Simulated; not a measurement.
# Nb4B8Co4, r2SCAN: a self-consistent calculation at fixed positions

Program: an electronic-structure code (development build), plane waves with its own PAW datasets. The cell matches entry 1510988 of the Crystallography Open Database, at 1.009 times its volume per atom.

## Input

Lengths are in Å, energies in eV and positions fractional. Keys for the starting density, mixing and convergence are left out.

```yaml
crystal:
  lattice:
    - [6.075116, 0.0, 0.0]
    - [0.0, 3.136353, 0.0]
    - [0.0, 0.0, 8.23957]
  atoms:
    - { symbol: Nb, position: [0.135, 0.25, 0.13] }
    - { symbol: Nb, position: [0.365, 0.75, 0.63] }
    - { symbol: Nb, position: [0.635, 0.25, 0.37] }
    - { symbol: Nb, position: [0.865, 0.75, 0.87] }
    - { symbol: B, position: [0.17, 0.25, 0.808] }
    - { symbol: B, position: [0.33, 0.75, 0.308] }
    - { symbol: B, position: [0.67, 0.25, 0.692] }
    - { symbol: B, position: [0.83, 0.75, 0.192] }
    - { symbol: B, position: [0.242, 0.25, 0.404] }
    - { symbol: B, position: [0.258, 0.75, 0.904] }
    - { symbol: B, position: [0.742, 0.25, 0.096] }
    - { symbol: B, position: [0.758, 0.75, 0.596] }
    - { symbol: Co, position: [0.995, 0.25, 0.62] }
    - { symbol: Co, position: [0.505, 0.75, 0.12] }
    - { symbol: Co, position: [0.495, 0.25, 0.88] }
    - { symbol: Co, position: [0.005, 0.75, 0.38] }
kpoints:
  mp_grid: { grid: [3, 6, 3], shift: [0.0, 0.5, 0.0] }
magnetization:
  spin_polarized: false
scf:
  occupations: { method: fermi_dirac, width: 0.0162 }
  lower_state_search: "off"
hamiltonian:
  pseudopotentials: { kind: paw }
  xc: r2scan
basis:
  ecutwfc: 500
```

## Result

- Free energy: -40041.2441 eV per cell, -2502.5778 eV per atom (its zero depends on the PAW datasets)
- Energy extrapolated to zero smearing: -40041.2390 eV per cell
- Valence electrons: 144
- k-points at the start of the run: 12
- Spin: not polarised

Electrons near each atom are the smooth valence density's integral over a sphere (radii in Å: Nb 1.40, B 1.15, Co 1.39). The spheres may overlap, only waves up to 11 Å⁻¹ are summed, and the values aren't ionic charges.

| Atom | Electrons |
|---|---|
| Nb 1 | 11.51 |
| Nb 2 | 11.51 |
| Nb 3 | 11.51 |
| Nb 4 | 11.51 |
| B 5 | 3.41 |
| B 6 | 3.41 |
| B 7 | 3.41 |
| B 8 | 3.41 |
| B 9 | 3.18 |
| B 10 | 3.18 |
| B 11 | 3.18 |
| B 12 | 3.18 |
| Co 13 | 17.62 |
| Co 14 | 17.62 |
| Co 15 | 17.62 |
| Co 16 | 17.62 |

Long-wave Fourier components of the smooth valence density, as its integral over the cell times exp(-iG·r), in electrons:

| h k l | d, Å | Re | Im |
|---|---|---|---|
| 1 0 1 | 4.890 | -24.7 | 0.00 |
| 1 0 -1 | 4.890 | -24.7 | 0.00 |
| 0 0 2 | 4.120 | -1.90 | 0.00 |
| 1 0 2 | 3.410 | -11.4 | 0.00 |
| 1 0 -2 | 3.410 | 11.4 | 0.00 |
| 2 0 0 | 3.038 | 38.9 | 0.00 |
| 0 1 1 | 2.931 | 17.1 | 0.00 |
| 0 1 -1 | 2.931 | -17.1 | 0.00 |
| 2 0 1 | 2.850 | -16.7 | 0.00 |
| 2 0 -1 | 2.850 | 16.7 | 0.00 |
| 1 1 1 | 2.640 | -10.5 | 0.00 |
| 1 1 -1 | 2.640 | -10.5 | 0.00 |
| 1 -1 1 | 2.640 | 10.5 | 0.00 |
| 1 -1 -1 | 2.640 | 10.5 | 0.00 |

This state isn't known to be the ground state.
